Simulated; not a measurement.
# Sc5Pd4Si6, r2SCAN: a self-consistent calculation at fixed positions

Program: an electronic-structure code (development build), plane waves with its own PAW datasets. The cell is strained, with displaced atoms. It was generated, and needn't be a real material.

## Input

Lengths are in Å, energies in eV and positions fractional. Keys for the starting density, mixing and convergence are left out.

```yaml
crystal:
  lattice:
    - [-2.044822, 4.828145, 6.56572]
    - [4.031118, 0.015855, -0.029085]
    - [2.082537, 4.622028, -6.406148]
  atoms:
    - { symbol: Sc, position: [0.002468, 0.96862, 0.024554] }
    - { symbol: Sc, position: [0.268122, 0.222694, 0.74456] }
    - { symbol: Sc, position: [0.761856, 0.806368, 0.276641] }
    - { symbol: Sc, position: [0.684033, 0.508167, 0.689609] }
    - { symbol: Sc, position: [0.308355, 0.499779, 0.312008] }
    - { symbol: Pd, position: [0.452681, 0.16029, 0.10367] }
    - { symbol: Pd, position: [0.902659, 0.120551, 0.550143] }
    - { symbol: Pd, position: [0.542368, 0.802601, 0.89074] }
    - { symbol: Pd, position: [0.103803, 0.8146, 0.447693] }
    - { symbol: Si, position: [0.706158, 0.398622, 0.995484] }
    - { symbol: Si, position: [0.986372, 0.343037, 0.274874] }
    - { symbol: Si, position: [0.26718, 0.637583, 0.98003] }
    - { symbol: Si, position: [0.012511, 0.663743, 0.719436] }
    - { symbol: Si, position: [0.385137, 0.930728, 0.592597] }
    - { symbol: Si, position: [0.563557, 0.083386, 0.420393] }
kpoints:
  mp_grid: { grid: [3, 5, 3], shift: [0.0, 0.0, 0.5] }
magnetization:
  spin_polarized: false
scf:
  occupations: { method: fermi_dirac, width: 0.0135 }
  lower_state_search: "off"
hamiltonian:
  pseudopotentials: { kind: paw }
  xc: r2scan
basis:
  ecutwfc: 500
```

## Result

- Free energy: -42491.6615 eV per cell, -2832.7774 eV per atom (its zero depends on the PAW datasets)
- Energy extrapolated to zero smearing: -42491.6599 eV per cell
- Valence electrons: 151
- k-points at the start of the run: 23
- Spin: not polarised

Electrons near each atom are the smooth valence density's integral over a sphere (radii in Å: Sc 1.40, Pd 1.40, Si 1.40). The spheres may overlap, only waves up to 11 Å⁻¹ are summed, and the values aren't ionic charges.

| Atom | Electrons |
|---|---|
| Sc 1 | 9.38 |
| Sc 2 | 9.78 |
| Sc 3 | 9.68 |
| Sc 4 | 9.69 |
| Sc 5 | 9.68 |
| Pd 6 | 17.61 |
| Pd 7 | 17.71 |
| Pd 8 | 17.76 |
| Pd 9 | 17.80 |
| Si 10 | 3.86 |
| Si 11 | 3.80 |
| Si 12 | 3.67 |
| Si 13 | 3.85 |
| Si 14 | 4.05 |
| Si 15 | 3.67 |

Long-wave Fourier components of the smooth valence density, as its integral over the cell times exp(-iG·r), in electrons:

| h k l | d, Å | Re | Im |
|---|---|---|---|
| 1 0 0 | 7.756 | -3.43 | -2.36 |
| 0 0 1 | 7.508 | -5.38 | -0.38 |
| 1 0 -1 | 6.468 | -28.5 | 3.52 |
| 1 0 1 | 4.723 | -39.5 | -4.44 |
| 2 0 -1 | 3.974 | 8.93 | 0.35 |
| 2 0 0 | 3.878 | 15.1 | 2.47 |
| 1 0 -2 | 3.873 | 10.1 | 2.12 |
| 1 -1 -1 | 3.865 | 7.19 | -4.90 |
| 0 1 0 | 3.832 | 21.8 | 6.22 |
| 0 0 2 | 3.754 | 11.4 | 0.59 |
| 0 1 1 | 3.718 | 3.88 | -3.99 |
| 1 -1 0 | 3.696 | 15.0 | -1.86 |
| 2 -1 -1 | 3.247 | 2.08 | -2.90 |
| 2 0 -2 | 3.234 | 10.4 | 1.80 |

This state isn't known to be the ground state.
